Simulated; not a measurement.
# Cr8Hf4, PBE: a self-consistent calculation at fixed positions

Program: an electronic-structure code (development build), plane waves with its own PAW datasets. The cell is a known structure type with other elements put in, at an estimated volume. It was generated, and needn't be a real material.

## Input

Lengths are in Å, energies in eV and positions fractional. Keys for the starting density, mixing and convergence are left out.

```yaml
crystal:
  lattice:
    - [2.59871, 4.501096, 0.0]
    - [-2.59871, 4.501096, 0.0]
    - [0.0, 0.0, 8.427726]
  atoms:
    - { symbol: Cr, position: [0.829, 0.829, 0.25] }
    - { symbol: Cr, position: [0.171, 0.658, 0.75] }
    - { symbol: Cr, position: [0.342, 0.829, 0.25] }
    - { symbol: Cr, position: [0.171, 0.171, 0.75] }
    - { symbol: Cr, position: [0.829, 0.342, 0.25] }
    - { symbol: Cr, position: [0.658, 0.171, 0.75] }
    - { symbol: Hf, position: [0.3333, 0.3334, 0.057] }
    - { symbol: Hf, position: [0.6666, 0.6667, 0.557] }
    - { symbol: Hf, position: [0.3333, 0.3334, 0.443] }
    - { symbol: Hf, position: [0.6667, 0.6667, 0.943] }
    - { symbol: Cr, position: [0.0, 0.0, 0.0] }
    - { symbol: Cr, position: [0.0, 0.0, 0.5] }
kpoints:
  mp_grid: { grid: [4, 4, 2], shift: [0.0, 0.0, 0.5] }
magnetization:
  spin_polarized: false
scf:
  occupations: { method: gaussian, width: 0.0181 }
  lower_state_search: "off"
hamiltonian:
  pseudopotentials: { kind: paw }
  xc: pbe
basis:
  ecutwfc: 420
```

## Result

- Free energy: -89907.3040 eV per cell, -7492.2753 eV per atom (its zero depends on the PAW datasets)
- Energy extrapolated to zero smearing: -89907.3009 eV per cell
- Valence electrons: 216
- k-points at the start of the run: 10
- Spin: not polarised

Electrons near each atom are the smooth valence density's integral over a sphere (radii in Å: Cr 1.40, Hf 1.40). The spheres may overlap, only waves up to 11 Å⁻¹ are summed, and the values aren't ionic charges.

| Atom | Electrons |
|---|---|
| Cr 1 | 13.51 |
| Cr 2 | 13.51 |
| Cr 3 | 13.51 |
| Cr 4 | 13.51 |
| Cr 5 | 13.51 |
| Cr 6 | 13.51 |
| Hf 7 | 23.93 |
| Hf 8 | 23.93 |
| Hf 9 | 23.93 |
| Hf 10 | 23.93 |
| Cr 11 | 13.49 |
| Cr 12 | 13.49 |

Long-wave Fourier components of the smooth valence density, as its integral over the cell times exp(-iG·r), in electrons:

| h k l | d, Å | Re | Im |
|---|---|---|---|
| 0 1 0 | 4.501 | -10.2 | 0.01 |
| 1 1 0 | 4.501 | -10.2 | 0.01 |
| 1 0 0 | 4.501 | -10.2 | -0.01 |
| 0 0 2 | 4.214 | 17.7 | 0.00 |
| 0 1 1 | 3.970 | -4.36 | 0.01 |
| 0 1 -1 | 3.970 | 4.36 | -0.01 |
| 1 0 1 | 3.970 | -4.35 | 0.00 |
| 1 0 -1 | 3.970 | 4.37 | 0.01 |
| 1 1 1 | 3.970 | 4.35 | 0.00 |
| 1 1 -1 | 3.970 | -4.37 | 0.01 |
| 0 1 2 | 3.076 | -15.3 | 0.01 |
| 0 1 -2 | 3.076 | -15.3 | 0.01 |
| 1 0 2 | 3.076 | -15.3 | 0.00 |
| 1 0 -2 | 3.076 | -15.2 | -0.01 |

This state isn't known to be the ground state.
